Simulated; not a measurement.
# Na, RPBE: a self-consistent calculation at fixed positions

Program: an electronic-structure code (development build), plane waves with its own PAW datasets. The system is an isolated atom, molecule or cluster in a periodic box.

## Input

Lengths are in Å, energies in eV and positions fractional. Keys for the starting density, mixing and convergence are left out.

```yaml
crystal:
  lattice:
    - [8.809465, 0.0, 0.0]
    - [0.0, 8.747858, 0.0]
    - [0.0, 0.0, 11.292171]
  atoms:
    - { symbol: Na, position: [0.180644, 0.66995, 0.799984] }
kpoints:
  mp_grid: { grid: [1, 1, 1], shift: [0.0, 0.0, 0.0] }
magnetization:
  spin_polarized: false
scf:
  occupations: { method: fermi_dirac, width: 0.0138 }
  lower_state_search: "off"
hamiltonian:
  pseudopotentials: { kind: paw }
  xc: rpbe
basis:
  ecutwfc: 420
```

## Result

- Free energy: -1488.0124 eV per cell, -1488.0124 eV per atom (its zero depends on the PAW datasets)
- Energy extrapolated to zero smearing: -1488.0029 eV per cell
- Valence electrons: 9
- k-points at the start of the run: 1
- Spin: not polarised

Electrons near each atom are the smooth valence density's integral over a sphere (radii in Å: Na 1.40). The spheres may overlap, only waves up to 11 Å⁻¹ are summed, and the values aren't ionic charges.

| Atom | Electrons |
|---|---|
| Na 1 | 8.15 |

Long-wave Fourier components of the smooth valence density, as its integral over the cell times exp(-iG·r), in electrons:

| h k l | d, Å | Re | Im |
|---|---|---|---|
| 0 0 1 | 11.292 | 2.67 | 8.21 |
| 1 0 0 | 8.809 | 3.55 | -7.62 |
| 0 1 0 | 8.748 | -4.05 | 7.36 |
| 1 0 1 | 6.946 | 8.10 | 0.99 |
| 1 0 -1 | 6.946 | -5.97 | -5.56 |
| 0 1 1 | 6.915 | -8.01 | -1.53 |
| 0 1 -1 | 6.915 | 5.58 | 5.95 |
| 1 1 0 | 6.207 | 4.73 | 6.46 |
| 1 -1 0 | 6.207 | -7.99 | 0.54 |
| 0 0 2 | 5.646 | -6.39 | 4.64 |
| 1 1 1 | 5.440 | -4.58 | 6.34 |
| 1 1 -1 | 5.440 | 7.43 | -2.45 |
| 1 -1 1 | 5.440 | -2.91 | -7.26 |
| 1 -1 -1 | 5.440 | -1.91 | 7.58 |

This state isn't known to be the ground state.
